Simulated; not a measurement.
# Fe2C2O6, PBE +U: a self-consistent calculation at fixed positions

Program: an electronic-structure code (development build), plane waves with its own PAW datasets. The cell matches entry 9015885 of the Crystallography Open Database, at 1.012 times its volume per atom.

## Input

Lengths are in Å, energies in eV and positions fractional. Keys for the starting density, mixing and convergence are left out.

```yaml
crystal:
  lattice:
    - [2.18296266, 1.2603346, 4.19053522]
    - [-2.18296266, 1.2603346, 4.19053522]
    - [0.0, -2.5206692, 4.19053522]
  atoms:
    - { symbol: Fe, position: [0.0, 0.0, 0.0] }
    - { symbol: Fe, position: [0.5, 0.5, 0.5] }
    - { symbol: C, position: [0.25, 0.25, 0.25] }
    - { symbol: C, position: [0.75, 0.75, 0.75] }
    - { symbol: O, position: [0.5386, 0.9614, 0.25] }
    - { symbol: O, position: [0.25, 0.5386, 0.9614] }
    - { symbol: O, position: [0.9614, 0.25, 0.5386] }
    - { symbol: O, position: [0.4614, 0.0386, 0.75] }
    - { symbol: O, position: [0.75, 0.4614, 0.0386] }
    - { symbol: O, position: [0.0386, 0.75, 0.4614] }
kpoints:
  mp_grid: { grid: [5, 5, 5], shift: [0.0, 0.0, 0.0] }
magnetization:
  spin_polarized: false
scf:
  occupations: { method: fermi_dirac, width: 0.0571 }
hamiltonian:
  pseudopotentials: { kind: paw }
  xc: pbe
  hubbard:
    projectors: all-electron-ortho-atomic
    sites: [{ species: Fe, l: d, u_eff: 4.91 }]
basis:
  ecutwfc: 420
```

## Result

- Free energy: -12856.6898 eV per cell, -1285.6690 eV per atom (its zero depends on the PAW datasets)
- Energy extrapolated to zero smearing: -12856.6898 eV per cell
- Valence electrons: 76
- k-points at the start of the run: 19
- Spin: not polarised

Electrons near each atom are the smooth valence density's integral over a sphere (radii in Å: Fe 1.40, C 1.06, O 0.95). The spheres may overlap, only waves up to 11 Å⁻¹ are summed, and the values aren't ionic charges.

| Atom | Electrons |
|---|---|
| Fe 1 | 17.44 |
| Fe 2 | 17.44 |
| C 3 | 6.33 |
| C 4 | 6.33 |
| O 5 | 6.15 |
| O 6 | 6.15 |
| O 7 | 6.15 |
| O 8 | 6.15 |
| O 9 | 6.15 |
| O 10 | 6.15 |

Eigenvalues of the Hubbard occupation matrices (for one spin):

- Fe 1 3d: 0.19 0.19 0.98 0.98 0.98
- Fe 2 3d: 0.19 0.19 0.98 0.98 0.98

Long-wave Fourier components of the smooth valence density, as its integral over the cell times exp(-iG·r), in electrons:

| h k l | d, Å | Re | Im |
|---|---|---|---|
| 0 1 1 | 3.240 | 14.6 | 0.00 |
| 1 1 0 | 3.240 | 14.6 | 0.00 |
| 1 0 1 | 3.240 | 14.6 | 0.00 |
| 1 1 2 | 2.417 | 26.9 | 0.00 |
| 1 2 1 | 2.417 | 26.9 | 0.00 |
| 2 1 1 | 2.417 | 26.9 | 0.00 |
| 0 1 -1 | 2.183 | 11.7 | 0.00 |
| 1 0 -1 | 2.183 | 11.7 | 0.00 |
| 1 -1 0 | 2.183 | 11.7 | 0.00 |
| 2 2 2 | 2.095 | -4.25 | 0.00 |
| 0 1 2 | 1.936 | -14.1 | 0.00 |
| 1 0 2 | 1.936 | 14.1 | 0.00 |
| 1 2 0 | 1.936 | -14.1 | 0.00 |
| 0 2 1 | 1.936 | 14.1 | 0.00 |

This state isn't known to be the ground state.
